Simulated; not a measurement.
# Ge8O16, r2SCAN +U: a self-consistent calculation at fixed positions

Program: an electronic-structure code (development build), plane waves with its own PAW datasets. The cell is a crystal's, with a point defect. It was generated, and needn't be a real material.

## Input

Lengths are in Å, energies in eV and positions fractional. Keys for the starting density, mixing and convergence are left out.

```yaml
crystal:
  lattice:
    - [4.41177796, 4.41177796, 0.0]
    - [-4.41177796, 4.41177796, 0.0]
    - [0.0, 0.0, 5.82354691]
  atoms:
    - { symbol: Ge, position: [0.0, 0.013409225, 0.017103603] }
    - { symbol: Ge, position: [0.0, 0.013409225, 0.482896397] }
    - { symbol: Ge, position: [0.5, 0.5, 0.0] }
    - { symbol: Ge, position: [0.5, 0.5, 0.5] }
    - { symbol: Ge, position: [0.5, 0.0, 0.25] }
    - { symbol: Ge, position: [0.5, 0.0, 0.75] }
    - { symbol: Ge, position: [0.0, 0.5, 0.25] }
    - { symbol: Ge, position: [0.0, 0.479151445, 0.75] }
    - { symbol: O, position: [0.304, 0.0, 0.0] }
    - { symbol: O, position: [0.304, 0.0, 0.5] }
    - { symbol: O, position: [0.804, 0.5, 0.0] }
    - { symbol: O, position: [0.804, 0.5, 0.5] }
    - { symbol: O, position: [0.696, 0.0, 0.0] }
    - { symbol: O, position: [0.696, 0.0, 0.5] }
    - { symbol: O, position: [0.196, 0.5, 0.0] }
    - { symbol: O, position: [0.196, 0.5, 0.5] }
    - { symbol: O, position: [0.5, 0.696, 0.25] }
    - { symbol: O, position: [0.5, 0.696, 0.75] }
    - { symbol: O, position: [0.0, 0.196, 0.25] }
    - { symbol: O, position: [0.0, 0.196, 0.75] }
    - { symbol: O, position: [0.5, 0.304, 0.25] }
    - { symbol: O, position: [0.5, 0.304, 0.75] }
    - { symbol: O, position: [0.0, 0.804, 0.25] }
    - { symbol: O, position: [0.0, 0.804, 0.75], spin: 1.0 }
kpoints:
  mp_grid: { grid: [3, 3, 3], shift: [0.5, 0.5, 0.5] }
magnetization:
  spin_polarized: true
scf:
  occupations: { method: fermi_dirac }
hamiltonian:
  pseudopotentials: { kind: paw }
  xc: r2scan
  hubbard:
    projectors: all-electron-ortho-atomic
    sites: [{ species: O, l: p, u_eff: 8.48 }]
basis:
  ecutwfc: 500
total_charge: 1
```

## Result

- Free energy: -43482.6118 eV per cell, -1811.7755 eV per atom (its zero depends on the PAW datasets)
- Energy extrapolated to zero smearing: -43482.6118 eV per cell
- Valence electrons: 207
- k-points at the start of the run: 8
- Spin: collinear

Electrons near each atom are the smooth valence density's integral over a sphere (radii in Å: Ge 1.40, O 0.95). The spheres may overlap, only waves up to 11 Å⁻¹ are summed, and the values aren't ionic charges. The spin moments are the program's own, from other spheres that don't overlap.

| Atom | Electrons | Spin moment, μB |
|---|---|---|
| Ge 1 | 14.28 | 0.00 |
| Ge 2 | 14.28 | 0.00 |
| Ge 3 | 14.14 | 0.00 |
| Ge 4 | 14.14 | 0.00 |
| Ge 5 | 14.14 | 0.00 |
| Ge 6 | 14.14 | 0.00 |
| Ge 7 | 14.15 | 0.00 |
| Ge 8 | 14.26 | 0.00 |
| O 9 | 5.93 | 0.01 |
| O 10 | 5.93 | 0.01 |
| O 11 | 5.92 | 0.00 |
| O 12 | 5.92 | 0.00 |
| O 13 | 5.93 | 0.01 |
| O 14 | 5.93 | 0.01 |
| O 15 | 5.92 | 0.00 |
| O 16 | 5.92 | 0.00 |
| O 17 | 5.93 | 0.00 |
| O 18 | 5.93 | 0.00 |
| O 19 | 6.05 | 0.00 |
| O 20 | 5.97 | 0.00 |
| O 21 | 5.94 | 0.00 |
| O 22 | 5.93 | 0.00 |
| O 23 | 5.94 | -0.01 |
| O 24 | 5.56 | 0.86 |

Long-wave Fourier components of the smooth valence density, as its integral over the cell times exp(-iG·r), in electrons:

| h k l | d, Å | Re | Im |
|---|---|---|---|
| 0 1 0 | 6.239 | -0.12 | -3.80 |
| 1 0 0 | 6.239 | -0.32 | 0.00 |
| 0 0 1 | 5.824 | 0.00 | -2.82 |
| 1 1 0 | 4.412 | -0.08 | -3.49 |
| 1 -1 0 | 4.412 | -0.08 | 3.49 |
| 0 1 1 | 4.257 | 1.57 | -2.36 |
| 0 1 -1 | 4.257 | -1.57 | 2.36 |
| 1 0 1 | 4.257 | 0.00 | -2.60 |
| 1 0 -1 | 4.257 | 0.00 | 2.60 |
| 1 1 1 | 3.517 | 1.42 | -2.19 |
| 1 1 -1 | 3.517 | -1.42 | 2.19 |
| 1 -1 1 | 3.517 | -1.42 | -2.19 |
| 1 -1 -1 | 3.517 | 1.42 | 2.19 |
| 0 2 0 | 3.120 | 84.0 | -0.94 |

This state isn't known to be the ground state.
